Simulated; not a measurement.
# I2O4Sr2Cu2, a composed functional: a self-consistent calculation at fixed positions

Program: an electronic-structure code (development build), plane waves with its own PAW datasets. The cell is a known structure type with other elements put in, then strained and with its atoms displaced. It was generated, and needn't be a real material.

## Input

Lengths are in Å, energies in eV and positions fractional. Keys for the starting density, mixing and convergence are left out.

```yaml
crystal:
  lattice:
    - [5.459331, -0.094563, -0.042424]
    - [2.838639, -6.415306, -0.122521]
    - [0.041441, -0.085876, -5.427254]
  atoms:
    - { symbol: I, position: [0.749174, 0.514382, 0.740397] }
    - { symbol: I, position: [0.253989, 0.482139, 0.271112] }
    - { symbol: O, position: [0.261983, 0.987359, 0.008291] }
    - { symbol: O, position: [0.754047, 0.999788, 0.500431] }
    - { symbol: O, position: [0.759599, 0.995442, 0.005576] }
    - { symbol: O, position: [0.248059, 0.000648, 0.488335] }
    - { symbol: Sr, position: [0.389995, 0.196898, 0.754075] }
    - { symbol: Sr, position: [0.60723, 0.803691, 0.246051] }
    - { symbol: Cu, position: [0.075282, 0.843333, 0.726574] }
    - { symbol: Cu, position: [0.915493, 0.159751, 0.258256] }
kpoints:
  mp_grid: { grid: [3, 2, 2], shift: [0, 0, 0] }
magnetization:
  spin_polarized: false
scf:
  occupations: { method: fermi_dirac }
hamiltonian:
  pseudopotentials: { kind: paw }
  xc:
    exchange: hjs_pbesol
    correlation: pbesol
    exx: { coeff: 0.233, omega: 0.201 }
basis:
  ecutwfc: 420
```

## Result

The hybrid ran on the mesh above. Its free energy and density were then corrected to a 4×3×4 mesh, by adding the change that a PBEsol run showed between the two meshes.

- Free energy: -37371.9602 eV per cell, -3737.1960 eV per atom (its zero depends on the PAW datasets)
- Valence electrons: 116
- k-points at the start of the run: 8
- Spin: not polarised

Electrons near each atom are the smooth valence density's integral over a sphere (radii in Å: I 1.40, O 0.95, Sr 1.40, Cu 1.40). The spheres may overlap, only waves up to 11 Å⁻¹ are summed, and the values aren't ionic charges.

| Atom | Electrons |
|---|---|
| I 1 | 15.13 |
| I 2 | 15.15 |
| O 3 | 5.52 |
| O 4 | 5.54 |
| O 5 | 5.52 |
| O 6 | 5.54 |
| Sr 7 | 8.26 |
| Sr 8 | 8.37 |
| Cu 9 | 18.17 |
| Cu 10 | 18.16 |

Long-wave Fourier components of the smooth valence density, as its integral over the cell times exp(-iG·r), in electrons:

| h k l | d, Å | Re | Im |
|---|---|---|---|
| 0 1 0 | 6.363 | 17.8 | 0.10 |
| 0 0 1 | 5.425 | -5.74 | -0.97 |
| 1 1 0 | 5.078 | 15.5 | 0.47 |
| 1 0 0 | 4.954 | 18.2 | 0.77 |
| 0 1 1 | 4.194 | -16.5 | -1.36 |
| 0 1 -1 | 4.066 | 18.1 | 0.21 |
| 1 1 1 | 3.756 | -0.36 | -2.07 |
| 1 0 1 | 3.660 | -4.98 | 2.09 |
| 1 1 -1 | 3.660 | -5.03 | -1.17 |
| 1 0 -1 | 3.656 | -1.35 | 0.86 |
| 1 2 0 | 3.406 | 9.67 | 0.08 |
| 1 -1 0 | 3.295 | 8.31 | 0.10 |
| 0 2 0 | 3.181 | 19.4 | 1.70 |
| 1 2 1 | 2.930 | -57.3 | -1.20 |

This state isn't known to be the ground state.
